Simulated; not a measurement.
# Ba4Mg15GeB12, a composed functional: a self-consistent calculation at fixed positions

Program: an electronic-structure code (development build), plane waves with its own PAW datasets. The cell is a crystal's, with a point defect. It was generated, and needn't be a real material.

## Input

Lengths are in Å, energies in eV and positions fractional. Keys for the starting density, mixing and convergence are left out.

```yaml
crystal:
  lattice:
    - [8.522087, -0.012386, -0.018972]
    - [-0.012386, 8.371572, 0.045633]
    - [-0.017721, 0.042625, 8.019824]
  atoms:
    - { symbol: Ba, position: [0.99949, 0.000166, 0.99452] }
    - { symbol: Ba, position: [0.030003, 0.507821, 0.996245] }
    - { symbol: Ba, position: [0.468203, 0.016601, 0.01219] }
    - { symbol: Ba, position: [0.513685, 0.493567, 0.999144] }
    - { symbol: Mg, position: [0.990085, 0.25258, 0.316526] }
    - { symbol: Ge, position: [0.00942, 0.751054, 0.312027] }
    - { symbol: Mg, position: [0.488237, 0.253743, 0.326274] }
    - { symbol: Mg, position: [0.50433, 0.758788, 0.309818] }
    - { symbol: Mg, position: [0.251262, 0.993829, 0.302813] }
    - { symbol: Mg, position: [0.247333, 0.503557, 0.328524] }
    - { symbol: Mg, position: [0.766378, 0.9784, 0.312629] }
    - { symbol: Mg, position: [0.754471, 0.524849, 0.309914] }
    - { symbol: Mg, position: [0.997919, 0.251778, 0.693318] }
    - { symbol: Mg, position: [0.978802, 0.74159, 0.682586] }
    - { symbol: Mg, position: [0.487902, 0.25885, 0.674479] }
    - { symbol: Mg, position: [0.492744, 0.76019, 0.660598] }
    - { symbol: Mg, position: [0.245904, 0.004711, 0.678158] }
    - { symbol: Mg, position: [0.254212, 0.493676, 0.680059] }
    - { symbol: Mg, position: [0.744278, 0.014348, 0.673113] }
    - { symbol: Mg, position: [0.751321, 0.492403, 0.691272] }
    - { symbol: B, position: [0.001976, 0.985888, 0.498942] }
    - { symbol: B, position: [0.992905, 0.497848, 0.481693] }
    - { symbol: B, position: [0.496948, 0.991935, 0.475883] }
    - { symbol: B, position: [0.495804, 0.505416, 0.499532] }
    - { symbol: B, position: [0.249497, 0.262793, 0.132445] }
    - { symbol: B, position: [0.241994, 0.760924, 0.122775] }
    - { symbol: B, position: [0.747084, 0.238194, 0.133917] }
    - { symbol: B, position: [0.769054, 0.758732, 0.150384] }
    - { symbol: B, position: [0.246215, 0.250498, 0.878545] }
    - { symbol: B, position: [0.241292, 0.753246, 0.851382] }
    - { symbol: B, position: [0.745604, 0.248964, 0.863242] }
    - { symbol: B, position: [0.772161, 0.755406, 0.820404] }
kpoints:
  mp_grid: { grid: [2, 2, 3], shift: [0.5, 0.5, 0.0] }
magnetization:
  spin_polarized: false
scf:
  occupations: { method: gaussian, width: 0.1526 }
  lower_state_search: "off"
hamiltonian:
  pseudopotentials: { kind: paw }
  xc: { exchange: r2scan, correlation: pbe }
basis:
  ecutwfc: 500
```

## Result

- Free energy: -58921.5385 eV per cell, -1841.2981 eV per atom (its zero depends on the PAW datasets)
- Energy extrapolated to zero smearing: -58921.4456 eV per cell
- Valence electrons: 240
- k-points at the start of the run: 6
- Spin: not polarised

Electrons near each atom are the smooth valence density's integral over a sphere (radii in Å: Ba 1.40, Mg 1.40, Ge 1.40, B 1.15). The spheres may overlap, only waves up to 11 Å⁻¹ are summed, and the values aren't ionic charges.

| Atom | Electrons |
|---|---|
| Ba 1 | 7.49 |
| Ba 2 | 7.50 |
| Ba 3 | 7.49 |
| Ba 4 | 7.46 |
| Mg 5 | 9.00 |
| Ge 6 | 12.89 |
| Mg 7 | 9.03 |
| Mg 8 | 9.07 |
| Mg 9 | 9.07 |
| Mg 10 | 9.02 |
| Mg 11 | 9.10 |
| Mg 12 | 9.04 |
| Mg 13 | 8.98 |
| Mg 14 | 9.20 |
| Mg 15 | 9.03 |
| Mg 16 | 9.01 |
| Mg 17 | 9.02 |
| Mg 18 | 9.04 |
| Mg 19 | 9.02 |
| Mg 20 | 9.06 |
| B 21 | 2.45 |
| B 22 | 2.47 |
| B 23 | 2.51 |
| B 24 | 2.49 |
| B 25 | 2.49 |
| B 26 | 2.44 |
| B 27 | 2.36 |
| B 28 | 2.46 |
| B 29 | 2.51 |
| B 30 | 2.41 |
| B 31 | 2.44 |
| B 32 | 2.44 |

Long-wave Fourier components of the smooth valence density, as its integral over the cell times exp(-iG·r), in electrons:

| h k l | d, Å | Re | Im |
|---|---|---|---|
| 1 0 0 | 8.522 | 5.73 | -3.04 |
| 0 1 0 | 8.371 | 0.17 | 4.77 |
| 0 0 1 | 8.019 | -26.6 | -5.08 |
| 1 -1 0 | 5.981 | 2.27 | -6.52 |
| 1 1 0 | 5.963 | -2.62 | 5.58 |
| 1 0 -1 | 5.853 | 2.32 | 0.69 |
| 1 0 1 | 5.827 | 0.49 | -4.74 |
| 0 1 1 | 5.822 | 8.76 | -6.45 |
| 0 1 -1 | 5.760 | -7.70 | -1.55 |
| 1 -1 -1 | 4.819 | 2.05 | -1.99 |
| 1 1 1 | 4.796 | 4.44 | -0.76 |
| 1 1 -1 | 4.775 | -0.95 | -4.05 |
| 1 -1 1 | 4.770 | -3.72 | -2.66 |
| 2 0 0 | 4.261 | 16.0 | 6.24 |

This state isn't known to be the ground state.
